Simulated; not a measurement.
# F12Hg2Au2, r2SCAN: a self-consistent calculation at fixed positions

Program: an electronic-structure code (development build), plane waves with its own PAW datasets. The cell is a known structure type with other elements put in, then strained and with its atoms displaced. It was generated, and needn't be a real material.

## Input

Lengths are in Å, energies in eV and positions fractional. Keys for the starting density, mixing and convergence are left out.

```yaml
crystal:
  lattice:
    - [2.480154, 4.553391, 0.098997]
    - [-5.272372, 0.126861, 0.004092]
    - [-2.491105, -1.204801, 9.756937]
  atoms:
    - { symbol: F, position: [0.325853, 0.240186, 0.11987] }
    - { symbol: F, position: [0.644282, 0.749647, 0.872754] }
    - { symbol: Hg, position: [0.993782, 0.022787, 0.018237] }
    - { symbol: Hg, position: [0.463508, 0.482508, 0.472399] }
    - { symbol: F, position: [0.665134, 0.934626, 0.13527] }
    - { symbol: F, position: [0.278724, 0.006487, 0.885557] }
    - { symbol: F, position: [0.468841, 0.858894, 0.368956] }
    - { symbol: F, position: [0.553268, 0.198145, 0.629289] }
    - { symbol: F, position: [0.04498, 0.621403, 0.154637] }
    - { symbol: F, position: [0.01437, 0.404079, 0.86685] }
    - { symbol: F, position: [0.041039, 0.136842, 0.363739] }
    - { symbol: F, position: [0.895983, 0.751905, 0.632991] }
    - { symbol: F, position: [0.778918, 0.522469, 0.362928] }
    - { symbol: F, position: [0.227687, 0.498446, 0.623447] }
    - { symbol: Au, position: [0.792242, 0.249311, 0.257993] }
    - { symbol: Au, position: [0.235034, 0.762718, 0.76985] }
kpoints:
  mp_grid: { grid: [4, 4, 2], shift: [0.0, 0.5, 0.5] }
magnetization:
  spin_polarized: false
scf:
  occupations: { method: fermi_dirac, width: 0.0188 }
  lower_state_search: "off"
hamiltonian:
  pseudopotentials: { kind: paw }
  xc: r2scan
basis:
  ecutwfc: 500
```

## Result

- Free energy: -63678.8953 eV per cell, -3979.9310 eV per atom (its zero depends on the PAW datasets)
- Energy extrapolated to zero smearing: -63678.8883 eV per cell
- Valence electrons: 162
- k-points at the start of the run: 16
- Spin: not polarised

Electrons near each atom are the smooth valence density's integral over a sphere (radii in Å: F 0.96, Hg 1.40, Au 1.40). The spheres may overlap, only waves up to 11 Å⁻¹ are summed, and the values aren't ionic charges.

| Atom | Electrons |
|---|---|
| F 1 | 6.77 |
| F 2 | 6.63 |
| Hg 3 | 18.82 |
| Hg 4 | 18.65 |
| F 5 | 6.70 |
| F 6 | 6.76 |
| F 7 | 6.70 |
| F 8 | 6.65 |
| F 9 | 6.70 |
| F 10 | 6.77 |
| F 11 | 6.85 |
| F 12 | 6.65 |
| F 13 | 6.72 |
| F 14 | 6.63 |
| Au 15 | 18.33 |
| Au 16 | 18.07 |

Long-wave Fourier components of the smooth valence density, as its integral over the cell times exp(-iG·r), in electrons:

| h k l | d, Å | Re | Im |
|---|---|---|---|
| 0 0 1 | 9.780 | 1.55 | -6.99 |
| 0 0 2 | 4.890 | -4.80 | 7.14 |
| 0 1 0 | 4.620 | 1.50 | 0.35 |
| 1 0 0 | 4.586 | 7.80 | -4.06 |
| 0 1 1 | 4.488 | 5.63 | -0.26 |
| 1 -1 -1 | 4.388 | -9.63 | 6.93 |
| 1 0 -1 | 4.334 | -0.33 | -1.13 |
| 1 -1 0 | 4.308 | -0.01 | 5.38 |
| 1 0 1 | 3.992 | 57.1 | -5.06 |
| 0 1 -1 | 3.924 | 61.2 | 5.09 |
| 1 -1 -2 | 3.756 | 60.6 | 4.81 |
| 0 1 2 | 3.692 | -3.40 | -8.04 |
| 1 -1 1 | 3.610 | 7.98 | -1.36 |
| 1 0 -2 | 3.539 | -6.45 | -0.17 |

This state isn't known to be the ground state.
